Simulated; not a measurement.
# Cu3VSe4, PBE +U: a self-consistent calculation at fixed positions

Program: an electronic-structure code (development build), plane waves with its own PAW datasets. The cell matches entry 8101225 of the Crystallography Open Database, at 1.013 times its volume per atom.

## Input

Lengths are in Å, energies in eV and positions fractional. Keys for the starting density, mixing and convergence are left out.

```yaml
crystal:
  lattice:
    - [5.587179, 0.0, 0.0]
    - [0.0, 5.587179, 0.0]
    - [0.0, 0.0, 5.587179]
  atoms:
    - { symbol: Cu, position: [0.0, 0.5, 0.5], spin: 1, spin_axis: [1.0, 0.0, 0.0] }
    - { symbol: Cu, position: [0.5, 0.0, 0.5], spin: 1, spin_axis: [-0.5, 0.86602, 0.0] }
    - { symbol: Cu, position: [0.5, 0.5, 0.0], spin: 1, spin_axis: [-0.49999, -0.86603, 0.0] }
    - { symbol: V, position: [0.5, 0.5, 0.5], spin: 2, spin_axis: [1.0, 1.0e-05, 0.0] }
    - { symbol: Se, position: [0.2554, 0.2554, 0.2554] }
    - { symbol: Se, position: [0.2554, 0.7446, 0.7446] }
    - { symbol: Se, position: [0.7446, 0.7446, 0.2554] }
    - { symbol: Se, position: [0.7446, 0.2554, 0.7446] }
kpoints:
  mp_grid: { grid: [3, 3, 3], shift: [0.5, 0.5, 0.5] }
magnetization:
  noncollinear: true
  spin_orbit: false
scf:
  occupations: { method: fermi_dirac }
hamiltonian:
  pseudopotentials: { kind: paw }
  xc: pbe
  hubbard:
    projectors: all-electron-ortho-atomic
    sites:
      - { species: Cu, l: d, u_eff: 4.26 }
      - { species: V, l: d, u_eff: 6.42 }
basis:
  ecutwfc: 420
```

## Result

- Free energy: -44659.8827 eV per cell, -5582.4853 eV per atom (its zero depends on the PAW datasets)
- Energy extrapolated to zero smearing: -44659.8454 eV per cell
- Valence electrons: 134
- k-points at the start of the run: 18
- Spin: spinor wavefunctions
- Total spin moment of the cell: about (0.1, 0.0, 0.0) μB

Electrons near each atom are the smooth valence density's integral over a sphere (radii in Å: Cu 1.40, V 1.40, Se 1.40). The spheres may overlap, only waves up to 11 Å⁻¹ are summed, and the values aren't ionic charges. The spin moments are the program's own, under a smooth weight round each atom that overlaps its neighbours', so an atom can show some of a neighbour's spin and they needn't add up to the total.

| Atom | Electrons | Spin moment (x, y, z), μB |
|---|---|---|
| Cu 1 | 18.71 | -0.14, 0.00, 0.00 |
| Cu 2 | 18.71 | -0.14, 0.00, 0.00 |
| Cu 3 | 18.71 | -0.14, 0.00, 0.00 |
| V 4 | 12.32 | 1.69, 0.00, 0.00 |
| Se 5 | 15.10 | -0.23, 0.00, 0.00 |
| Se 6 | 15.10 | -0.23, 0.00, 0.00 |
| Se 7 | 15.10 | -0.23, 0.00, 0.00 |
| Se 8 | 15.10 | -0.23, 0.00, 0.00 |

Eigenvalues of the Hubbard occupation matrices (spin and orbital together):

- Cu 1 3d: 0.96 0.96 0.97 0.97 0.98 0.99 0.99 0.99 0.99 0.99
- Cu 2 3d: 0.96 0.96 0.97 0.97 0.98 0.99 0.99 0.99 0.99 0.99
- Cu 3 3d: 0.96 0.96 0.97 0.97 0.98 0.99 0.99 0.99 0.99 0.99
- V 4 3d: 0.13 0.13 0.17 0.17 0.17 0.23 0.23 0.82 0.82 0.82

Long-wave Fourier components of the smooth valence density, as its integral over the cell times exp(-iG·r), in electrons:

| h k l | d, Å | Re | Im |
|---|---|---|---|
| 0 0 1 | 5.587 | -30.4 | 0.00 |
| 0 1 0 | 5.587 | -30.4 | 0.00 |
| 1 0 0 | 5.587 | -30.4 | 0.00 |
| 0 1 1 | 3.951 | -6.36 | 0.00 |
| 0 1 -1 | 3.951 | -6.36 | 0.00 |
| 1 0 1 | 3.951 | -6.36 | 0.00 |
| 1 0 -1 | 3.951 | -6.36 | 0.00 |
| 1 1 0 | 3.951 | -6.36 | 0.00 |
| 1 -1 0 | 3.951 | -6.36 | 0.00 |
| 1 1 1 | 3.226 | 36.4 | 45.3 |
| 1 1 -1 | 3.226 | 36.4 | -45.3 |
| 1 -1 1 | 3.226 | 36.4 | -45.3 |
| 1 -1 -1 | 3.226 | 36.4 | 45.3 |
| 0 0 2 | 2.794 | 8.80 | 0.00 |

This state isn't known to be the ground state.
